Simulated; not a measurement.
# LuO3Ti, r2SCAN: a self-consistent calculation at fixed positions

Program: an electronic-structure code (development build), plane waves with its own PAW datasets. The cell is a known structure type with other elements put in, at an estimated volume. It was generated, and needn't be a real material.

## Input

Lengths are in Å, energies in eV and positions fractional. Keys for the starting density, mixing and convergence are left out.

```yaml
crystal:
  lattice:
    - [3.84007434, 0.0, 0.0]
    - [0.0, 3.84007434, 0.0]
    - [0.0, 0.0, 3.84007434]
  atoms:
    - { symbol: Lu, position: [0.0, 0.0, 0.0] }
    - { symbol: O, position: [0.5, 0.5, 0.0] }
    - { symbol: O, position: [0.0, 0.5, 0.5] }
    - { symbol: O, position: [0.5, 0.0, 0.5] }
    - { symbol: Ti, position: [0.5, 0.5, 0.5] }
kpoints:
  mp_grid: { grid: [5, 5, 5], shift: [0.0, 0.0, 0.0] }
magnetization:
  spin_polarized: false
scf:
  occupations: { method: tetrahedron }
  lower_state_search: "off"
hamiltonian:
  pseudopotentials: { kind: paw }
  xc: r2scan
basis:
  ecutwfc: 500
```

## Result

- Free energy: -18961.3861 eV per cell, -3792.2772 eV per atom (its zero depends on the PAW datasets)
- Valence electrons: 55
- k-points at the start of the run: 10
- Spin: not polarised

Electrons near each atom are the smooth valence density's integral over a sphere (radii in Å: Lu 1.40, O 0.95, Ti 1.40). The spheres may overlap, only waves up to 11 Å⁻¹ are summed, and the values aren't ionic charges.

| Atom | Electrons |
|---|---|
| Lu 1 | 22.61 |
| O 2 | 5.80 |
| O 3 | 5.80 |
| O 4 | 5.80 |
| Ti 5 | 12.52 |

Long-wave Fourier components of the smooth valence density, as the integral over the cell of the density times exp(-iG·r), in electrons:

| h k l | d, Å | Re | Im |
|---|---|---|---|
| 0 0 1 | 3.840 | 5.60 | 0.00 |
| 0 1 0 | 3.840 | 5.60 | 0.00 |
| 1 0 0 | 3.840 | 5.60 | 0.00 |
| 0 1 1 | 2.715 | 18.6 | 0.00 |
| 0 1 -1 | 2.715 | 18.6 | 0.00 |
| 1 0 1 | 2.715 | 18.6 | 0.00 |
| 1 0 -1 | 2.715 | 18.6 | 0.00 |
| 1 1 0 | 2.715 | 18.6 | 0.00 |
| 1 -1 0 | 2.715 | 18.6 | 0.00 |
| 1 1 1 | 2.217 | 18.9 | 0.00 |
| 1 1 -1 | 2.217 | 18.9 | 0.00 |
| 1 -1 1 | 2.217 | 18.9 | 0.00 |
| 1 -1 -1 | 2.217 | 18.9 | 0.00 |
| 0 0 2 | 1.920 | 25.2 | 0.00 |

This state isn't known to be the ground state.
